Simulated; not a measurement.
# Sb6Ga4, a composed functional: a self-consistent calculation at fixed positions

Program: an electronic-structure code (development build), plane waves with its own PAW datasets. The cell is a known structure type with other elements put in, then strained and with its atoms displaced. It was generated, and needn't be a real material.

## Input

Lengths are in Å, energies in eV and positions fractional. Keys for the starting density, mixing and convergence are left out.

```yaml
crystal:
  lattice:
    - [-6.826577, -0.000543, 0.000158]
    - [2.1226, -6.482623, 0.002136]
    - [3.41315, -0.00174, 5.964265]
  atoms:
    - { symbol: Sb, position: [0.896524, 0.913722, 0.508682] }
    - { symbol: Sb, position: [0.371125, 0.356407, 0.485012] }
    - { symbol: Sb, position: [0.575293, 0.877124, 0.832707] }
    - { symbol: Sb, position: [0.715128, 0.379772, 0.152306] }
    - { symbol: Ga, position: [0.278207, 0.003248, 0.503784] }
    - { symbol: Ga, position: [0.784825, 0.523583, 0.524297] }
    - { symbol: Ga, position: [0.585525, 0.989313, 0.177361] }
    - { symbol: Ga, position: [0.404962, 0.504608, 0.843581] }
    - { symbol: Sb, position: [0.201436, 0.861506, 0.166447] }
    - { symbol: Sb, position: [0.057081, 0.374196, 0.8295] }
kpoints:
  mp_grid: { grid: [3, 3, 3], shift: [0.0, 0.5, 0.5] }
magnetization:
  spin_polarized: false
scf:
  occupations: { method: gaussian, width: 0.1876 }
  lower_state_search: "off"
hamiltonian:
  pseudopotentials: { kind: paw }
  xc:
    exchange: { pbe: { weight: 1.0, kappa: 0.766, mu: 0.1518 } }
    correlation: pbe
basis:
  ecutwfc: 420
```

## Result

- Free energy: -53542.6891 eV per cell, -5354.2689 eV per atom (its zero depends on the PAW datasets)
- Energy extrapolated to zero smearing: -53542.6379 eV per cell
- Valence electrons: 142
- k-points at the start of the run: 14
- Spin: not polarised

Electrons near each atom are the smooth valence density's integral over a sphere (radii in Å: Sb 1.40, Ga 1.40). The spheres may overlap, only waves up to 11 Å⁻¹ are summed, and the values aren't ionic charges.

| Atom | Electrons |
|---|---|
| Sb 1 | 13.31 |
| Sb 2 | 13.24 |
| Sb 3 | 13.28 |
| Sb 4 | 13.21 |
| Ga 5 | 12.70 |
| Ga 6 | 12.36 |
| Ga 7 | 12.50 |
| Ga 8 | 12.68 |
| Sb 9 | 13.14 |
| Sb 10 | 13.31 |

Long-wave Fourier components of the smooth valence density, as its integral over the cell times exp(-iG·r), in electrons:

| h k l | d, Å | Re | Im |
|---|---|---|---|
| 0 1 0 | 6.483 | 2.30 | -0.02 |
| 0 0 1 | 5.964 | -10.8 | 1.61 |
| 1 0 0 | 5.700 | -15.9 | -0.56 |
| 1 0 -1 | 5.699 | -17.5 | 0.27 |
| 1 -1 -1 | 5.014 | 3.34 | 10.0 |
| 1 -1 0 | 5.013 | -0.07 | -7.16 |
| 0 1 1 | 4.391 | -4.74 | -16.1 |
| 0 1 -1 | 4.388 | -5.37 | 20.3 |
| 1 1 0 | 3.797 | -4.94 | -6.61 |
| 1 1 -1 | 3.796 | 4.35 | 12.8 |
| 1 0 1 | 3.391 | -3.51 | 3.72 |
| 1 0 -2 | 3.390 | -4.94 | 2.31 |
| 2 -1 -1 | 3.348 | 1.22 | -4.99 |
| 2 0 -1 | 3.244 | 27.6 | -58.4 |

This state isn't known to be the ground state.
